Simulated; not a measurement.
# Sn2Ni2Br, ωPBEh: a self-consistent calculation at fixed positions

Program: an electronic-structure code (development build), plane waves with its own PAW datasets. The cell is a crystal's, with a point defect. It was generated, and needn't be a real material.

## Input

Lengths are in Å, energies in eV and positions fractional. Keys for the starting density, mixing and convergence are left out.

```yaml
crystal:
  lattice:
    - [-3.445961, -0.026945, 3.49433]
    - [3.347679, -0.048908, 3.396048]
    - [-0.021964, 6.608725, -0.075853]
  atoms:
    - { symbol: Sn, position: [0.00638, 0.011731, 0.988156] }
    - { symbol: Sn, position: [0.503173, 0.481475, 0.512149] }
    - { symbol: Ni, position: [0.030963, 0.483742, 0.26828] }
    - { symbol: Ni, position: [0.507563, 0.022424, 0.731268] }
    - { symbol: Br, position: [0.997904, 0.964048, 0.548991] }
kpoints:
  mp_grid: { grid: [2, 2, 2], shift: [0, 0, 0] }
magnetization:
  spin_polarized: false
scf:
  occupations: { method: fermi_dirac }
hamiltonian:
  pseudopotentials: { kind: paw }
  xc: wpbeh
basis:
  ecutwfc: 420
```

## Result

The hybrid ran on the mesh above. Its free energy and density were then corrected to a 4×4×3 mesh, by adding the change that a PBE run showed between the two meshes.

- Free energy: -26508.0673 eV per cell, -5301.6135 eV per atom (its zero depends on the PAW datasets)
- Valence electrons: 71
- k-points at the start of the run: 8
- Spin: not polarised

Electrons near each atom are the smooth valence density's integral over a sphere (radii in Å: Sn 1.40, Ni 1.38, Br 1.40). The spheres may overlap, only waves up to 11 Å⁻¹ are summed, and the values aren't ionic charges.

| Atom | Electrons |
|---|---|
| Sn 1 | 11.95 |
| Sn 2 | 12.00 |
| Ni 3 | 17.16 |
| Ni 4 | 17.29 |
| Br 5 | 6.01 |

Long-wave Fourier components of the smooth valence density, as its integral over the cell times exp(-iG·r), in electrons:

| h k l | d, Å | Re | Im |
|---|---|---|---|
| 0 0 1 | 6.607 | -9.34 | 3.56 |
| 1 0 0 | 4.907 | 4.59 | -2.52 |
| 0 1 0 | 4.767 | 4.69 | -4.87 |
| 1 0 -1 | 3.960 | 19.4 | 28.3 |
| 1 0 1 | 3.919 | 12.0 | -29.0 |
| 0 1 -1 | 3.905 | 15.1 | -31.1 |
| 0 1 1 | 3.829 | 15.8 | 30.9 |
| 1 1 0 | 3.443 | -7.40 | 4.77 |
| 1 -1 0 | 3.396 | -7.05 | 1.23 |
| 0 0 2 | 3.304 | -7.69 | -2.05 |
| 1 1 -1 | 3.082 | 1.98 | -5.16 |
| 1 -1 1 | 3.029 | 6.11 | 3.18 |
| 1 1 1 | 3.026 | -1.05 | -0.53 |
| 1 -1 -1 | 3.012 | -5.06 | 0.10 |

This state isn't known to be the ground state.
